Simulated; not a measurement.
# Na2H6NiO6, LDA: a self-consistent calculation at fixed positions

Program: an electronic-structure code (development build), plane waves with its own PAW datasets. The cell is a known structure type with other elements put in, at an estimated volume. It was generated, and needn't be a real material.

## Input

Lengths are in Å, energies in eV and positions fractional. Keys for the starting density, mixing and convergence are left out.

```yaml
crystal:
  lattice:
    - [2.87529541, 1.66005605, 4.57102846]
    - [-2.87529541, 1.66005605, 4.57102846]
    - [0.0, -3.3201031, 4.57102846]
  atoms:
    - { symbol: Na, position: [0.3322, 0.3322, 0.3322] }
    - { symbol: Na, position: [0.6678, 0.6678, 0.6678] }
    - { symbol: H, position: [0.410708, 0.174656, 0.858802] }
    - { symbol: H, position: [0.858802, 0.410708, 0.174656] }
    - { symbol: H, position: [0.174656, 0.858802, 0.410708] }
    - { symbol: H, position: [0.589292, 0.825344, 0.141198] }
    - { symbol: H, position: [0.141198, 0.589292, 0.825344] }
    - { symbol: H, position: [0.825344, 0.141198, 0.589292] }
    - { symbol: Ni, position: [0.0, 0.0, 0.0] }
    - { symbol: O, position: [0.3692, 0.0837, 0.7886] }
    - { symbol: O, position: [0.7886, 0.3692, 0.0837] }
    - { symbol: O, position: [0.0837, 0.7886, 0.3692] }
    - { symbol: O, position: [0.6308, 0.9163, 0.2114] }
    - { symbol: O, position: [0.2114, 0.6308, 0.9163] }
    - { symbol: O, position: [0.9163, 0.2114, 0.6308] }
kpoints:
  mp_grid: { grid: [4, 4, 4], shift: [0.0, 0.0, 0.0] }
magnetization:
  spin_polarized: false
scf:
  occupations: { method: fermi_dirac, width: 0.0957 }
  lower_state_search: "off"
hamiltonian:
  pseudopotentials: { kind: paw }
  xc: lda
basis:
  ecutwfc: 420
```

## Result

- Free energy: -12131.9689 eV per cell, -808.7979 eV per atom (its zero depends on the PAW datasets)
- Energy extrapolated to zero smearing: -12131.9634 eV per cell
- Valence electrons: 78
- k-points at the start of the run: 14
- Spin: not polarised

Electrons near each atom are the smooth valence density's integral over a sphere (radii in Å: Na 1.40, H 0.66, Ni 1.38, O 0.95). The spheres may overlap, only waves up to 11 Å⁻¹ are summed, and the values aren't ionic charges.

| Atom | Electrons |
|---|---|
| Na 1 | 8.53 |
| Na 2 | 8.53 |
| H 3 | 1.13 |
| H 4 | 1.13 |
| H 5 | 1.13 |
| H 6 | 1.13 |
| H 7 | 1.13 |
| H 8 | 1.13 |
| Ni 9 | 17.93 |
| O 10 | 5.77 |
| O 11 | 5.77 |
| O 12 | 5.77 |
| O 13 | 5.77 |
| O 14 | 5.77 |
| O 15 | 5.77 |

Long-wave Fourier components of the smooth valence density, as its integral over the cell times exp(-iG·r), in electrons:

| h k l | d, Å | Re | Im |
|---|---|---|---|
| 0 0 1 | 4.681 | 12.9 | 0.00 |
| 0 1 0 | 4.681 | 12.9 | 0.00 |
| 1 0 0 | 4.681 | 12.9 | 0.00 |
| 1 1 1 | 4.571 | 28.8 | 0.00 |
| 0 1 1 | 4.029 | 10.3 | 0.00 |
| 1 0 1 | 4.029 | 10.3 | 0.00 |
| 1 1 0 | 4.029 | 10.3 | 0.00 |
| 0 1 -1 | 2.875 | 13.0 | 0.00 |
| 1 0 -1 | 2.875 | 13.0 | 0.00 |
| 1 -1 0 | 2.875 | 13.0 | 0.00 |
| 1 1 2 | 2.824 | 4.19 | 0.00 |
| 1 2 1 | 2.824 | 4.19 | 0.00 |
| 2 1 1 | 2.824 | 4.19 | 0.00 |
| 1 -1 1 | 2.450 | 1.11 | 0.00 |

This state isn't known to be the ground state.
